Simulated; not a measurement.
# Sc4Br8, r2SCAN: a self-consistent calculation at fixed positions

Program: an electronic-structure code (development build), plane waves with its own PAW datasets. The cell is a known structure type with other elements put in, at an estimated volume, with no exact symmetry. It was generated, and needn't be a real material.

## Input

Lengths are in Å, energies in eV and positions fractional. Keys for the starting density, mixing and convergence are left out.

```yaml
crystal:
  lattice:
    - [7.70330373, 0.04766568, -0.14798845]
    - [0.02577068, 4.10786745, -0.01363395]
    - [-0.19922183, -0.03394828, 10.3143821]
  atoms:
    - { symbol: Sc, position: [0.289394, 0.256069, 0.155326] }
    - { symbol: Sc, position: [0.213363, 0.740508, 0.658658] }
    - { symbol: Sc, position: [0.799805, 0.215074, 0.338586] }
    - { symbol: Sc, position: [0.729279, 0.752136, 0.835761] }
    - { symbol: Br, position: [0.91463, 0.240221, 0.630858] }
    - { symbol: Br, position: [0.595656, 0.759144, 0.140875] }
    - { symbol: Br, position: [0.403552, 0.259931, 0.857279] }
    - { symbol: Br, position: [0.097538, 0.753257, 0.364775] }
    - { symbol: Br, position: [0.873943, 0.240361, 0.032385] }
    - { symbol: Br, position: [0.608006, 0.727047, 0.540825] }
    - { symbol: Br, position: [0.384447, 0.288806, 0.457888] }
    - { symbol: Br, position: [0.105522, 0.732086, 0.964598] }
kpoints:
  mp_grid: { grid: [3, 5, 2], shift: [0.5, 0.5, 0.0] }
magnetization:
  spin_polarized: false
scf:
  occupations: { method: cold, width: 0.0158 }
  lower_state_search: "off"
hamiltonian:
  pseudopotentials: { kind: paw }
  xc: r2scan
basis:
  ecutwfc: 500
```

## Result

- Free energy: -30914.8520 eV per cell, -2576.2377 eV per atom (its zero depends on the PAW datasets)
- Energy extrapolated to zero smearing: -30914.8519 eV per cell
- Valence electrons: 100
- k-points at the start of the run: 16
- Spin: not polarised

Electrons near each atom are the smooth valence density's integral over a sphere (radii in Å: Sc 1.40, Br 1.40). The spheres may overlap, only waves up to 11 Å⁻¹ are summed, and the values aren't ionic charges.

| Atom | Electrons |
|---|---|
| Sc 1 | 9.16 |
| Sc 2 | 9.17 |
| Sc 3 | 9.17 |
| Sc 4 | 9.16 |
| Br 5 | 6.08 |
| Br 6 | 6.07 |
| Br 7 | 6.07 |
| Br 8 | 6.08 |
| Br 9 | 6.18 |
| Br 10 | 6.17 |
| Br 11 | 6.19 |
| Br 12 | 6.17 |

Long-wave Fourier components of the smooth valence density, as its integral over the cell times exp(-iG·r), in electrons:

| h k l | d, Å | Re | Im |
|---|---|---|---|
| 0 0 1 | 10.309 | -0.39 | 0.21 |
| 1 0 0 | 7.699 | 1.55 | -0.05 |
| 1 0 -1 | 6.285 | 0.14 | 0.44 |
| 1 0 1 | 6.058 | -0.18 | 1.30 |
| 0 0 2 | 5.154 | 0.96 | -0.33 |
| 1 0 -2 | 4.361 | 12.5 | -2.08 |
| 1 0 2 | 4.209 | -11.8 | 1.12 |
| 0 1 0 | 4.108 | -0.50 | 0.24 |
| 2 0 0 | 3.849 | -17.8 | 2.62 |
| 0 1 -1 | 3.824 | 16.4 | 1.19 |
| 0 1 1 | 3.808 | -15.7 | -2.28 |
| 2 0 -1 | 3.652 | -4.95 | 1.20 |
| 1 1 0 | 3.643 | 1.25 | 3.64 |
| 1 -1 0 | 3.606 | 2.06 | 3.00 |

This state isn't known to be the ground state.
